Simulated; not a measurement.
# TbB2Co3, HSE06: a self-consistent calculation at fixed positions

Program: an electronic-structure code (development build), plane waves with its own PAW datasets. The cell matches entry 1510624 of the Crystallography Open Database, at 1.032 times its volume per atom.

## Input

Lengths are in Å, energies in eV and positions fractional. Keys for the starting density, mixing and convergence are left out.

```yaml
crystal:
  lattice:
    - [5.100579, 0.0, 0.0]
    - [-2.55029, 4.417235, 0.0]
    - [0.0, 0.0, 3.041352]
  atoms:
    - { symbol: Tb, position: [0.0, 0.0, 0.0] }
    - { symbol: B, position: [0.3333, 0.6667, 0.0] }
    - { symbol: B, position: [0.6666, 0.3333, 0.0] }
    - { symbol: Co, position: [0.5, 0.0, 0.5] }
    - { symbol: Co, position: [0.5, 0.5, 0.5] }
    - { symbol: Co, position: [0.0, 0.5, 0.5] }
kpoints:
  mp_grid: { grid: [2, 2, 4], shift: [0, 0, 0] }
magnetization:
  spin_polarized: false
scf:
  occupations: { method: gaussian, width: 0.0444 }
hamiltonian:
  pseudopotentials: { kind: paw }
  xc: hse06
basis:
  ecutwfc: 420
```

## Result

The hybrid ran on the mesh above. Its free energy and density were then corrected to a 4×4×6 mesh, by adding the change that a PBE run showed between the two meshes.

- Free energy: -25623.5411 eV per cell, -4270.5902 eV per atom (its zero depends on the PAW datasets)
- Valence electrons: 76
- k-points at the start of the run: 9
- Spin: not polarised

Electrons near each atom are the smooth valence density's integral over a sphere (radii in Å: Tb 1.40, B 1.15, Co 1.39). The spheres may overlap, only waves up to 11 Å⁻¹ are summed, and the values aren't ionic charges.

| Atom | Electrons |
|---|---|
| Tb 1 | 16.76 |
| B 2 | 2.85 |
| B 3 | 2.85 |
| Co 4 | 17.25 |
| Co 5 | 17.25 |
| Co 6 | 17.25 |

Long-wave Fourier components of the smooth valence density, as its integral over the cell times exp(-iG·r), in electrons:

| h k l | d, Å | Re | Im |
|---|---|---|---|
| 0 1 0 | 4.417 | -2.19 | 0.00 |
| 1 0 0 | 4.417 | -2.20 | 0.00 |
| 1 -1 0 | 4.417 | -2.20 | 0.00 |
| 0 0 1 | 3.041 | -23.8 | 0.00 |
| 1 1 0 | 2.550 | 0.34 | 0.00 |
| 1 -2 0 | 2.550 | 0.34 | 0.00 |
| 2 -1 0 | 2.550 | 0.34 | 0.00 |
| 0 1 1 | 2.505 | 20.3 | 0.00 |
| 0 1 -1 | 2.505 | 20.3 | 0.00 |
| 1 0 1 | 2.505 | 20.3 | 0.00 |
| 1 0 -1 | 2.505 | 20.3 | 0.00 |
| 1 -1 1 | 2.505 | 20.3 | 0.00 |
| 1 -1 -1 | 2.505 | 20.3 | 0.00 |
| 0 2 0 | 2.209 | 38.9 | 0.00 |

A later search on this cell and these settings reached a state 17 meV per atom lower, so the state above isn't the ground state.
